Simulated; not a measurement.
# Na2O2, Hartree-Fock: a self-consistent calculation at fixed positions

Program: an electronic-structure code (development build), plane waves with its own PAW datasets. The cell is a known structure type with other elements put in, at an estimated volume. It was generated, and needn't be a real material.

## Input

Lengths are in Å, energies in eV and positions fractional. Keys for the starting density, mixing and convergence are left out.

```yaml
crystal:
  lattice:
    - [-1.754512, 2.954814, 2.49875]
    - [3.509025, 0.0, 0.0]
    - [1.754512, 2.954814, -2.49875]
  atoms:
    - { symbol: Na, position: [0.25, 0.0, 0.25] }
    - { symbol: Na, position: [0.75, 0.0, 0.75] }
    - { symbol: O, position: [0.375, 0.375, 0.625] }
    - { symbol: O, position: [0.625, 0.625, 0.375] }
kpoints:
  mp_grid: { grid: [3, 4, 3], shift: [0, 0, 0] }
magnetization:
  spin_polarized: false
scf:
  occupations: { method: fermi_dirac }
hamiltonian:
  pseudopotentials: { kind: paw }
  xc: hf
basis:
  ecutwfc: 420
```

## Result

The hybrid ran on the mesh above. Its free energy and density were then corrected to a 5×6×5 mesh, by adding the change that a PBE run showed between the two meshes.

- Free energy: -4071.1229 eV per cell, -1017.7807 eV per atom (its zero depends on the PAW datasets)
- Valence electrons: 30
- k-points at the start of the run: 14
- Spin: not polarised

Electrons near each atom are the smooth valence density's integral over a sphere (radii in Å: Na 1.40, O 0.95). The spheres may overlap, only waves up to 11 Å⁻¹ are summed, and the values aren't ionic charges.

| Atom | Electrons |
|---|---|
| Na 1 | 8.39 |
| Na 2 | 8.39 |
| O 3 | 6.22 |
| O 4 | 6.22 |

Long-wave Fourier components of the smooth valence density, as the integral over the cell of the density times exp(-iG·r), in electrons:

| h k l | d, Å | Re | Im |
|---|---|---|---|
| 0 0 1 | 3.816 | -7.23 | 0.00 |
| 1 0 0 | 3.816 | -7.23 | 0.00 |
| 0 1 1 | 3.017 | 9.04 | 0.00 |
| 1 -1 0 | 3.017 | 9.04 | 0.00 |
| 1 0 1 | 2.955 | -4.44 | 0.00 |
| 0 1 0 | 2.872 | 7.11 | 0.00 |
| 1 -1 -1 | 2.872 | 7.11 | 0.00 |
| 1 0 -1 | 2.499 | 11.6 | 0.00 |
| 0 1 2 | 2.059 | -15.3 | 0.00 |
| 2 -1 0 | 2.059 | -15.3 | 0.00 |
| 1 1 1 | 2.059 | -15.2 | 0.00 |
| 1 -1 1 | 2.059 | -15.2 | 0.00 |
| 1 -1 -2 | 1.925 | -0.33 | 0.00 |
| 2 -1 -1 | 1.925 | -0.33 | 0.00 |

This state isn't known to be the ground state.
